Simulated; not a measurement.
# Zn2Gd2, PBE: a self-consistent calculation at fixed positions

Program: an electronic-structure code (development build), plane waves with its own PAW datasets. The cell is a known structure type with other elements put in, at an estimated volume. It was generated, and needn't be a real material.

## Input

Lengths are in Å, energies in eV and positions fractional. Keys for the starting density, mixing and convergence are left out.

```yaml
crystal:
  lattice:
    - [2.71579916, 5.43159831, 2.71579916]
    - [2.71579916, 0.0, 2.71579916]
    - [-2.71579916, 0.0, 2.71579916]
  atoms:
    - { symbol: Zn, position: [0.0, 0.0, 0.0] }
    - { symbol: Zn, position: [0.5, 0.0, 0.5] }
    - { symbol: Gd, position: [0.0, 0.5, 0.5] }
    - { symbol: Gd, position: [0.5, 0.5, 0.0] }
kpoints:
  mp_grid: { grid: [4, 6, 5], shift: [0.5, 0.5, 0.5] }
magnetization:
  spin_polarized: true
scf:
  occupations: { method: fermi_dirac }
hamiltonian:
  pseudopotentials: { kind: paw }
  xc: pbe
basis:
  ecutwfc: 420
```

## Result

- Free energy: -25301.0553 eV per cell, -6325.2638 eV per atom (its zero depends on the PAW datasets)
- Energy extrapolated to zero smearing: -25300.9854 eV per cell
- Valence electrons: 60
- k-points at the start of the run: 36
- Spin: collinear
- Total spin moment of the cell: about 16.2 μB

Electrons near each atom are the smooth valence density's integral over a sphere (radii in Å: Zn 1.40, Gd 1.40). The spheres may overlap, only waves up to 11 Å⁻¹ are summed, and the values aren't ionic charges. The spin moments are the program's own, from other spheres that don't overlap.

| Atom | Electrons | Spin moment, μB |
|---|---|---|
| Zn 1 | 11.60 | 0.16 |
| Zn 2 | 11.60 | 0.16 |
| Gd 3 | 16.01 | 7.17 |
| Gd 4 | 16.01 | 7.17 |

Long-wave Fourier components of the smooth valence density, as its integral over the cell times exp(-iG·r), in electrons:

| h k l | d, Å | Re | Im |
|---|---|---|---|
| 1 0 -1 | 3.136 | -4.33 | 0.00 |
| 0 1 0 | 3.136 | -4.33 | 0.00 |
| 1 0 1 | 3.136 | -4.33 | 0.00 |
| 2 1 0 | 3.136 | -4.33 | 0.00 |
| 1 1 -1 | 2.716 | 34.7 | 0.00 |
| 1 1 1 | 2.716 | 34.7 | 0.00 |
| 2 0 0 | 2.716 | 34.7 | 0.00 |
| 2 2 0 | 1.920 | 24.4 | 0.00 |
| 0 0 2 | 1.920 | 24.4 | 0.00 |
| 1 -1 -1 | 1.920 | 24.4 | 0.00 |
| 3 1 -1 | 1.920 | 24.4 | 0.00 |
| 1 -1 1 | 1.920 | 24.4 | 0.00 |
| 3 1 1 | 1.920 | 24.4 | 0.00 |
| 1 2 1 | 1.638 | 1.58 | 0.00 |

This state isn't known to be the ground state.
